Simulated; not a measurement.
# Cr2F8Ca2, PBEsol: a self-consistent calculation at fixed positions

Program: an electronic-structure code (development build), plane waves with its own PAW datasets. The cell is a known structure type with other elements put in, at an estimated volume. It was generated, and needn't be a real material.

## Input

Lengths are in Å, energies in eV and positions fractional. Keys for the starting density, mixing and convergence are left out.

```yaml
crystal:
  lattice:
    - [0.0, 5.31923597, 0.0]
    - [5.31923597, 0.0, 0.0]
    - [2.65961849, 2.65961849, -5.50210692]
  atoms:
    - { symbol: Cr, position: [0.0, 0.0, 0.0] }
    - { symbol: Cr, position: [0.75, 0.25, 0.5] }
    - { symbol: F, position: [0.252, 0.357, 0.816] }
    - { symbol: F, position: [0.107, 0.182, 0.316] }
    - { symbol: F, position: [0.932, 0.827, 0.816] }
    - { symbol: F, position: [0.577, 0.502, 0.316] }
    - { symbol: F, position: [0.498, 0.893, 0.684] }
    - { symbol: F, position: [0.643, 0.068, 0.184] }
    - { symbol: F, position: [0.818, 0.423, 0.684] }
    - { symbol: F, position: [0.173, 0.748, 0.184] }
    - { symbol: Ca, position: [0.5, 0.5, 0.0] }
    - { symbol: Ca, position: [0.25, 0.75, 0.5] }
kpoints:
  mp_grid: { grid: [4, 4, 3], shift: [0.5, 0.5, 0.5] }
magnetization:
  spin_polarized: false
scf:
  occupations: { method: methfessel_paxton, width: 0.033 }
  lower_state_search: "off"
hamiltonian:
  pseudopotentials: { kind: paw }
  xc: pbesol
basis:
  ecutwfc: 420
```

## Result

- Free energy: -16697.1702 eV per cell, -1391.4309 eV per atom (its zero depends on the PAW datasets)
- Energy extrapolated to zero smearing: -16697.1702 eV per cell
- Valence electrons: 104
- k-points at the start of the run: 24
- Spin: not polarised

Electrons near each atom are the smooth valence density's integral over a sphere (radii in Å: Cr 1.40, F 0.96, Ca 1.40). The spheres may overlap, only waves up to 11 Å⁻¹ are summed, and the values aren't ionic charges.

| Atom | Electrons |
|---|---|
| Cr 1 | 13.75 |
| Cr 2 | 13.75 |
| F 3 | 6.73 |
| F 4 | 6.73 |
| F 5 | 6.73 |
| F 6 | 6.73 |
| F 7 | 6.73 |
| F 8 | 6.73 |
| F 9 | 6.73 |
| F 10 | 6.73 |
| Ca 11 | 8.53 |
| Ca 12 | 8.53 |

Long-wave Fourier components of the smooth valence density, as its integral over the cell times exp(-iG·r), in electrons:

| h k l | d, Å | Re | Im |
|---|---|---|---|
| 0 1 0 | 4.789 | 4.40 | -4.40 |
| 1 0 0 | 4.789 | 4.40 | 4.40 |
| 0 1 1 | 4.789 | 4.40 | 4.40 |
| 1 0 1 | 4.789 | 4.40 | -4.40 |
| 1 1 0 | 3.105 | 29.7 | 0.00 |
| 1 1 2 | 3.105 | 29.7 | 0.00 |
| 1 -1 1 | 3.105 | 29.7 | 0.00 |
| 1 -1 -1 | 3.105 | 29.7 | 0.00 |
| 0 1 2 | 3.020 | 9.80 | -9.80 |
| 0 1 -1 | 3.020 | 9.81 | 9.81 |
| 1 0 2 | 3.020 | 9.80 | 9.80 |
| 1 0 -1 | 3.020 | 9.80 | -9.80 |
| 0 0 2 | 2.751 | -0.08 | 0.00 |
| 0 2 1 | 2.660 | -1.18 | 0.00 |

This state isn't known to be the ground state.
